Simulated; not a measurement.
# ReBa2O6Ca, PBE: a self-consistent calculation at fixed positions

Program: an electronic-structure code (development build), plane waves with its own PAW datasets. The cell is disordered. It was generated, and needn't be a real material.

## Input

Lengths are in Å, energies in eV and positions fractional. Keys for the starting density, mixing and convergence are left out.

```yaml
crystal:
  lattice:
    - [5.535001, 0.083469, -1.071224]
    - [-0.318255, 5.030328, -0.140948]
    - [-0.248844, -0.08072, 5.393879]
  atoms:
    - { symbol: Re, position: [0.236012, 0.750719, 0.028017] }
    - { symbol: Ba, position: [0.335909, 0.112935, 0.514246] }
    - { symbol: Ba, position: [0.923548, 0.231304, 0.881949] }
    - { symbol: O, position: [0.01595, 0.811393, 0.64831] }
    - { symbol: O, position: [0.440222, 0.576067, 0.380156] }
    - { symbol: O, position: [0.462319, 0.645227, 0.689759] }
    - { symbol: O, position: [0.523665, 0.349477, 0.00299] }
    - { symbol: O, position: [0.54939, 0.974427, 0.958496] }
    - { symbol: O, position: [0.167771, 0.593047, 0.484331] }
    - { symbol: Ca, position: [0.786396, 0.697876, 0.238748] }
kpoints:
  mp_grid: { grid: [4, 4, 4], shift: [0.5, 0.0, 0.5] }
magnetization:
  spin_polarized: false
scf:
  occupations: { method: fermi_dirac }
  lower_state_search: "off"
hamiltonian:
  pseudopotentials: { kind: paw }
  xc: pbe
basis:
  ecutwfc: 420
```

## Result

- Free energy: -27976.3605 eV per cell, -2797.6361 eV per atom (its zero depends on the PAW datasets)
- Energy extrapolated to zero smearing: -27976.2432 eV per cell
- Valence electrons: 81
- k-points at the start of the run: 32
- Spin: not polarised

Electrons near each atom are the smooth valence density's integral over a sphere (radii in Å: Re 1.40, Ba 1.40, O 0.95, Ca 1.40). The spheres may overlap, only waves up to 11 Å⁻¹ are summed, and the values aren't ionic charges.

| Atom | Electrons |
|---|---|
| Re 1 | 13.51 |
| Ba 2 | 7.54 |
| Ba 3 | 7.54 |
| O 4 | 5.60 |
| O 5 | 5.59 |
| O 6 | 5.48 |
| O 7 | 5.48 |
| O 8 | 5.54 |
| O 9 | 5.52 |
| Ca 10 | 8.75 |

Long-wave Fourier components of the smooth valence density, as the integral over the cell of the density times exp(-iG·r), in electrons:

| h k l | d, Å | Re | Im |
|---|---|---|---|
| 1 0 0 | 5.473 | -7.55 | -13.3 |
| 0 0 1 | 5.242 | 7.10 | 1.66 |
| 0 1 0 | 5.031 | -5.06 | 19.7 |
| 1 0 -1 | 4.334 | -5.57 | 2.84 |
| 1 -1 0 | 3.805 | -4.82 | -1.69 |
| 0 1 -1 | 3.727 | -0.09 | -8.18 |
| 1 1 0 | 3.610 | 11.1 | 4.80 |
| 0 1 1 | 3.540 | 11.1 | 3.95 |
| 1 0 1 | 3.403 | -0.67 | 6.61 |
| 1 1 -1 | 3.285 | 5.30 | -8.19 |
| 1 -1 -1 | 3.283 | -7.53 | 4.53 |
| 1 -1 1 | 2.910 | -13.7 | -4.63 |
| 1 1 1 | 2.736 | 4.98 | 3.66 |
| 2 0 0 | 2.736 | 4.36 | 2.35 |

This state isn't known to be the ground state.
